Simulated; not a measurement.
# CdZr2, PBEsol: a self-consistent calculation at fixed positions

Program: an electronic-structure code (development build), plane waves with its own PAW datasets. The cell is a known structure type with other elements put in, then strained and with its atoms displaced. It was generated, and needn't be a real material.

## Input

Lengths are in Å, energies in eV and positions fractional. Keys for the starting density, mixing and convergence are left out.

```yaml
crystal:
  lattice:
    - [0.002351, 3.604883, -0.005353]
    - [3.615267, 0.002351, 0.004344]
    - [1.801082, 1.813141, -6.433696]
  atoms:
    - { symbol: Cd, position: [0.054126, 0.993664, 0.992122] }
    - { symbol: Zr, position: [0.407328, 0.408926, 0.305626] }
    - { symbol: Zr, position: [0.592397, 0.620858, 0.739781] }
kpoints:
  mp_grid: { grid: [5, 5, 3], shift: [0.5, 0.0, 0.0] }
magnetization:
  spin_polarized: false
scf:
  occupations: { method: fermi_dirac, width: 0.0154 }
  lower_state_search: "off"
hamiltonian:
  pseudopotentials: { kind: paw }
  xc: pbesol
basis:
  ecutwfc: 420
```

## Result

- Free energy: -16439.7097 eV per cell, -5479.9032 eV per atom (its zero depends on the PAW datasets)
- Energy extrapolated to zero smearing: -16439.7087 eV per cell
- Valence electrons: 44
- k-points at the start of the run: 38
- Spin: not polarised

Electrons near each atom are the smooth valence density's integral over a sphere (radii in Å: Cd 1.40, Zr 1.40). The spheres may overlap, only waves up to 11 Å⁻¹ are summed, and the values aren't ionic charges.

| Atom | Electrons |
|---|---|
| Cd 1 | 18.88 |
| Zr 2 | 9.70 |
| Zr 3 | 9.78 |

Long-wave Fourier components of the smooth valence density, as its integral over the cell times exp(-iG·r), in electrons:

| h k l | d, Å | Re | Im |
|---|---|---|---|
| 0 0 1 | 6.433 | 14.0 | 1.50 |
| 0 1 0 | 3.483 | 4.08 | 1.62 |
| 0 1 1 | 3.478 | 8.83 | 2.71 |
| 1 0 1 | 3.474 | 9.20 | -3.56 |
| 1 0 0 | 3.469 | 2.52 | -4.93 |
| 0 0 2 | 3.217 | 2.97 | 4.67 |
| 0 1 -1 | 2.768 | 20.6 | 0.26 |
| 1 0 2 | 2.764 | 22.2 | -5.92 |
| 0 1 2 | 2.761 | 21.9 | -1.97 |
| 1 0 -1 | 2.756 | 18.9 | -3.74 |
| 1 1 1 | 2.554 | 19.4 | -4.84 |
| 1 -1 0 | 2.551 | 20.3 | -3.52 |
| 1 -1 1 | 2.374 | 8.04 | -3.48 |
| 1 1 2 | 2.374 | 5.57 | -0.13 |

This state isn't known to be the ground state.
